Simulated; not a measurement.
# Ge4Se4Ag2Br2N2H6, PBE: a self-consistent calculation at fixed positions

Program: an electronic-structure code (development build), plane waves with its own PAW datasets. The cell is a stack of two films. It was generated, and needn't be a real material.

## Input

Lengths are in Å, energies in eV and positions fractional. Keys for the starting density, mixing and convergence are left out.

```yaml
crystal:
  lattice:
    - [4.988836, -0.030531, -0.018225]
    - [-0.023861, 4.035851, 0.016255]
    - [-0.062042, 0.070801, 17.288922]
  atoms:
    - { symbol: Ge, position: [0.37948, 0.631374, 0.192399] }
    - { symbol: Ge, position: [0.663548, 0.638886, 0.441088] }
    - { symbol: Ge, position: [0.866032, 0.126512, 0.061744] }
    - { symbol: Ge, position: [0.161578, 0.127725, 0.315292] }
    - { symbol: Se, position: [0.770611, 0.63016, 0.322606] }
    - { symbol: Se, position: [0.271683, 0.625968, 0.076985] }
    - { symbol: Se, position: [0.26974, 0.127867, 0.432085] }
    - { symbol: Se, position: [0.761613, 0.135162, 0.175674] }
    - { symbol: Ag, position: [0.206635, 0.128344, 0.755989] }
    - { symbol: Ag, position: [0.688961, 0.803467, 0.726421] }
    - { symbol: Br, position: [0.194158, 0.551551, 0.636632] }
    - { symbol: Br, position: [0.699168, 0.375199, 0.846807] }
    - { symbol: "N", position: [0.19591, 0.864448, 0.885949] }
    - { symbol: "N", position: [0.70252, 0.06798, 0.595484] }
    - { symbol: H, position: [0.199937, 0.994944, 0.939049] }
    - { symbol: H, position: [0.699424, 0.923053, 0.537429] }
    - { symbol: H, position: [0.050809, 0.746095, 0.889139] }
    - { symbol: H, position: [0.5403, 0.186354, 0.597773] }
    - { symbol: H, position: [0.834781, 0.190402, 0.598154] }
    - { symbol: H, position: [0.340318, 0.746376, 0.885279] }
kpoints:
  mp_grid: { grid: [4, 5, 1], shift: [0.5, 0.0, 0.5] }
magnetization:
  spin_polarized: false
scf:
  occupations: { method: fermi_dirac }
  lower_state_search: "off"
hamiltonian:
  pseudopotentials: { kind: paw }
  xc: pbe
basis:
  ecutwfc: 420
```

## Result

- Free energy: -60663.5529 eV per cell, -3033.1776 eV per atom (its zero depends on the PAW datasets)
- Energy extrapolated to zero smearing: -60663.5478 eV per cell
- Valence electrons: 188
- k-points at the start of the run: 10
- Spin: not polarised

Electrons near each atom are the smooth valence density's integral over a sphere (radii in Å: Ge 1.40, Se 1.40, Ag 1.40, Br 1.40, N 1.02, H 0.66). The spheres may overlap, only waves up to 11 Å⁻¹ are summed, and the values aren't ionic charges.

| Atom | Electrons |
|---|---|
| Ge 1 | 13.07 |
| Ge 2 | 12.94 |
| Ge 3 | 13.01 |
| Ge 4 | 13.02 |
| Se 5 | 15.27 |
| Se 6 | 15.27 |
| Se 7 | 15.24 |
| Se 8 | 15.38 |
| Ag 9 | 17.89 |
| Ag 10 | 17.90 |
| Br 11 | 6.08 |
| Br 12 | 6.05 |
| N 13 | 5.73 |
| N 14 | 5.60 |
| H 15 | 0.88 |
| H 16 | 0.76 |
| H 17 | 1.32 |
| H 18 | 1.11 |
| H 19 | 1.43 |
| H 20 | 1.30 |

Long-wave Fourier components of the smooth valence density, as its integral over the cell times exp(-iG·r), in electrons:

| h k l | d, Å | Re | Im |
|---|---|---|---|
| 0 0 1 | 17.288 | -4.08 | -20.7 |
| 0 0 2 | 8.644 | -32.9 | -4.33 |
| 0 0 3 | 5.763 | 0.10 | -49.7 |
| 1 0 0 | 4.989 | -2.78 | 0.35 |
| 1 0 -1 | 4.802 | 5.71 | -5.24 |
| 1 0 1 | 4.784 | 12.6 | -6.66 |
| 1 0 -2 | 4.334 | -6.85 | -8.36 |
| 0 0 4 | 4.322 | -0.97 | 2.98 |
| 1 0 2 | 4.307 | 8.46 | -0.54 |
| 0 1 0 | 4.035 | 16.9 | 3.89 |
| 0 1 1 | 3.937 | -3.52 | 13.8 |
| 0 1 -1 | 3.923 | 1.36 | -15.3 |
| 1 0 -3 | 3.785 | 24.7 | 0.51 |
| 1 0 3 | 3.758 | 9.63 | 3.91 |

This state isn't known to be the ground state.
